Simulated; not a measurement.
# Sb2TeSe2, a composed functional: a self-consistent calculation at fixed positions

Program: an electronic-structure code (development build), plane waves with its own PAW datasets. The cell is strained, with displaced atoms. It was generated, and needn't be a real material.

## Input

Lengths are in Å, energies in eV and positions fractional. Keys for the starting density, mixing and convergence are left out.

```yaml
crystal:
  lattice:
    - [2.02702, 3.502976, -0.015777]
    - [-2.15393, 3.576248, -0.111547]
    - [0.271286, -2.535504, 9.952072]
  atoms:
    - { symbol: Sb, position: [0.370294, 0.379486, 0.149134] }
    - { symbol: Sb, position: [0.645973, 0.579366, 0.80196] }
    - { symbol: Te, position: [0.192878, 0.216292, 0.615751] }
    - { symbol: Se, position: [0.794215, 0.775799, 0.333012] }
    - { symbol: Se, position: [0.950497, 0.017618, 0.975213] }
kpoints:
  mp_grid: { grid: [5, 5, 2], shift: [0.5, 0.5, 0.0] }
magnetization:
  spin_polarized: false
scf:
  occupations: { method: fermi_dirac }
  lower_state_search: "off"
hamiltonian:
  pseudopotentials: { kind: paw }
  xc: { exchange: pbe, correlation: lyp }
basis:
  ecutwfc: 420
```

## Result

- Free energy: -30875.2358 eV per cell, -6175.0472 eV per atom (its zero depends on the PAW datasets)
- Energy extrapolated to zero smearing: -30875.2262 eV per cell
- Valence electrons: 78
- k-points at the start of the run: 26
- Spin: not polarised

Electrons near each atom are the smooth valence density's integral over a sphere (radii in Å: Sb 1.40, Te 1.40, Se 1.40). The spheres may overlap, only waves up to 11 Å⁻¹ are summed, and the values aren't ionic charges.

| Atom | Electrons |
|---|---|
| Sb 1 | 12.86 |
| Sb 2 | 13.00 |
| Te 3 | 14.06 |
| Se 4 | 14.80 |
| Se 5 | 15.06 |

Long-wave Fourier components of the smooth valence density, as the integral over the cell of the density times exp(-iG·r), in electrons:

| h k l | d, Å | Re | Im |
|---|---|---|---|
| 0 0 1 | 9.897 | 9.05 | 1.07 |
| 0 0 2 | 4.949 | -5.42 | -0.79 |
| 0 1 0 | 3.599 | 0.07 | -2.04 |
| 0 1 -1 | 3.593 | -5.37 | -1.10 |
| 1 0 0 | 3.527 | 5.52 | 5.82 |
| 1 1 -1 | 3.526 | -1.02 | 0.14 |
| 1 0 -1 | 3.430 | -1.88 | 2.40 |
| 1 1 0 | 3.414 | -6.32 | 1.80 |
| 0 0 3 | 3.299 | 10.9 | 5.22 |
| 1 1 -2 | 3.236 | 9.48 | -0.12 |
| 1 0 1 | 3.224 | 3.65 | 4.39 |
| 0 1 1 | 3.204 | 9.09 | -2.66 |
| 0 1 -2 | 3.193 | 46.1 | -14.0 |
| 1 0 -2 | 3.015 | 44.2 | -11.8 |

This state isn't known to be the ground state.
